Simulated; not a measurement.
# Mn2Li2O4, a composed functional: a self-consistent calculation at fixed positions

Program: an electronic-structure code (development build), plane waves with its own PAW datasets. The cell matches entry 1513956 of the Crystallography Open Database, at 1.044 times its volume per atom.

## Input

Lengths are in Å, energies in eV and positions fractional. Keys for the starting density, mixing and convergence are left out.

```yaml
crystal:
  lattice:
    - [2.845337, 0.0, 0.0]
    - [0.0, 5.839787, 0.0]
    - [0.0, 0.0, 4.637746]
  atoms:
    - { symbol: Mn, position: [0.25, 0.6347, 0.25] }
    - { symbol: Mn, position: [0.75, 0.3653, 0.75] }
    - { symbol: Li, position: [0.25, 0.126, 0.25] }
    - { symbol: Li, position: [0.75, 0.874, 0.75] }
    - { symbol: O, position: [0.25, 0.144, 0.75] }
    - { symbol: O, position: [0.75, 0.856, 0.25] }
    - { symbol: O, position: [0.25, 0.602, 0.75] }
    - { symbol: O, position: [0.75, 0.398, 0.25] }
kpoints:
  mp_grid: { grid: [6, 3, 4], shift: [0.0, 0.0, 0.0] }
magnetization:
  spin_polarized: false
scf:
  occupations: { method: fermi_dirac }
  lower_state_search: "off"
hamiltonian:
  pseudopotentials: { kind: paw }
  xc: { exchange: r2scan, correlation: pbe }
total_charge: -1
basis:
  ecutwfc: 500
```

## Result

- Free energy: -10484.4180 eV per cell, -1310.5523 eV per atom (its zero depends on the PAW datasets)
- Energy extrapolated to zero smearing: -10484.2639 eV per cell
- Valence electrons: 61
- k-points at the start of the run: 24
- Spin: not polarised

Electrons near each atom are the smooth valence density's integral over a sphere (radii in Å: Mn 1.40, Li 1.40, O 0.95). The spheres may overlap, only waves up to 11 Å⁻¹ are summed, and the values aren't ionic charges.

| Atom | Electrons |
|---|---|
| Mn 1 | 15.21 |
| Mn 2 | 15.21 |
| Li 3 | 3.16 |
| Li 4 | 3.16 |
| O 5 | 5.80 |
| O 6 | 5.80 |
| O 7 | 5.78 |
| O 8 | 5.78 |

Long-wave Fourier components of the smooth valence density, as its integral over the cell times exp(-iG·r), in electrons:

| h k l | d, Å | Re | Im |
|---|---|---|---|
| 0 1 0 | 5.840 | -16.2 | 0.00 |
| 0 1 1 | 3.632 | 16.1 | 0.00 |
| 0 1 -1 | 3.632 | -16.1 | 0.00 |
| 0 2 0 | 2.920 | -2.11 | 0.00 |
| 1 1 0 | 2.558 | 10.0 | 0.00 |
| 1 -1 0 | 2.558 | -10.0 | 0.00 |
| 0 2 1 | 2.471 | -6.34 | 0.00 |
| 0 2 -1 | 2.471 | 6.34 | 0.00 |
| 1 0 1 | 2.425 | -5.96 | 0.00 |
| 1 0 -1 | 2.425 | 5.96 | 0.00 |
| 0 0 2 | 2.319 | -35.2 | 0.00 |
| 1 1 1 | 2.240 | 7.71 | 0.00 |
| 1 1 -1 | 2.240 | -7.71 | 0.00 |
| 1 -1 1 | 2.240 | 7.71 | 0.00 |

This state isn't known to be the ground state.
